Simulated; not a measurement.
# Ir9Mn4Rh, PBE: a self-consistent calculation at fixed positions

Program: an electronic-structure code (development build), plane waves with its own PAW datasets. The cell is a crystal's, with a point defect. It was generated, and needn't be a real material.

## Input

Lengths are in Å, energies in eV and positions fractional. Keys for the starting density, mixing and convergence are left out.

```yaml
crystal:
  lattice:
    - [8.773532, -0.011699, 0.073747]
    - [-0.005034, 3.684568, -0.01476]
    - [-0.762406, -0.02289, 5.949174]
  atoms:
    - { symbol: Ir, position: [0.42061, 0.093633, 0.286936] }
    - { symbol: Ir, position: [0.917472, 0.491936, 0.296584] }
    - { symbol: Mn, position: [0.484296, 0.486258, 0.999682] }
    - { symbol: Ir, position: [0.573182, 0.959922, 0.762649] }
    - { symbol: Ir, position: [0.19462, 0.49408, 0.141618] }
    - { symbol: Mn, position: [0.991983, 0.021928, 0.020204] }
    - { symbol: Ir, position: [0.287894, 0.988427, 0.862738] }
    - { symbol: Rh, position: [0.07836, 0.512097, 0.733982] }
    - { symbol: Ir, position: [0.717617, 0.954604, 0.169946] }
    - { symbol: Mn, position: [0.636061, 0.540974, 0.41453] }
    - { symbol: Mn, position: [0.133504, 0.979421, 0.412962] }
    - { symbol: Ir, position: [0.362879, 0.496258, 0.588204] }
    - { symbol: Ir, position: [0.869961, 0.976579, 0.589074] }
    - { symbol: Ir, position: [0.788364, 0.500266, 0.862572] }
kpoints:
  mp_grid: { grid: [2, 5, 3], shift: [0.5, 0.5, 0.5] }
magnetization:
  spin_polarized: false
scf:
  occupations: { method: fermi_dirac }
  lower_state_search: "off"
hamiltonian:
  pseudopotentials: { kind: paw }
  xc: pbe
basis:
  ecutwfc: 420
```

## Result

- Free energy: -129414.6398 eV per cell, -9243.9028 eV per atom (its zero depends on the PAW datasets)
- Energy extrapolated to zero smearing: -129414.3266 eV per cell
- Valence electrons: 230
- k-points at the start of the run: 15
- Spin: not polarised

Electrons near each atom are the smooth valence density's integral over a sphere (radii in Å: Ir 1.40, Mn 1.40, Rh 1.40). The spheres may overlap, only waves up to 11 Å⁻¹ are summed, and the values aren't ionic charges.

| Atom | Electrons |
|---|---|
| Ir 1 | 16.22 |
| Ir 2 | 16.30 |
| Mn 3 | 15.12 |
| Ir 4 | 16.19 |
| Ir 5 | 16.25 |
| Mn 6 | 14.97 |
| Ir 7 | 16.26 |
| Rh 8 | 16.55 |
| Ir 9 | 16.31 |
| Mn 10 | 14.92 |
| Mn 11 | 14.82 |
| Ir 12 | 16.23 |
| Ir 13 | 16.21 |
| Ir 14 | 16.20 |

Long-wave Fourier components of the smooth valence density, as its integral over the cell times exp(-iG·r), in electrons:

| h k l | d, Å | Re | Im |
|---|---|---|---|
| 1 0 0 | 8.712 | 2.74 | -0.66 |
| 0 0 1 | 5.955 | 6.29 | -0.89 |
| 1 0 -1 | 5.213 | -4.52 | 0.94 |
| 1 0 1 | 4.665 | 0.90 | -3.55 |
| 2 0 0 | 4.356 | 2.78 | 3.88 |
| 2 0 -1 | 3.733 | 3.09 | -2.81 |
| 0 1 0 | 3.684 | -3.33 | 3.81 |
| 1 -1 0 | 3.398 | 11.2 | -0.72 |
| 1 1 0 | 3.389 | -6.00 | 3.41 |
| 2 0 1 | 3.332 | -3.03 | 0.47 |
| 0 1 -1 | 3.144 | 7.58 | -1.96 |
| 0 1 1 | 3.122 | -5.61 | -5.52 |
| 1 1 -1 | 3.016 | -3.52 | -1.81 |
| 1 -1 -1 | 3.002 | 2.33 | 12.5 |

This state isn't known to be the ground state.
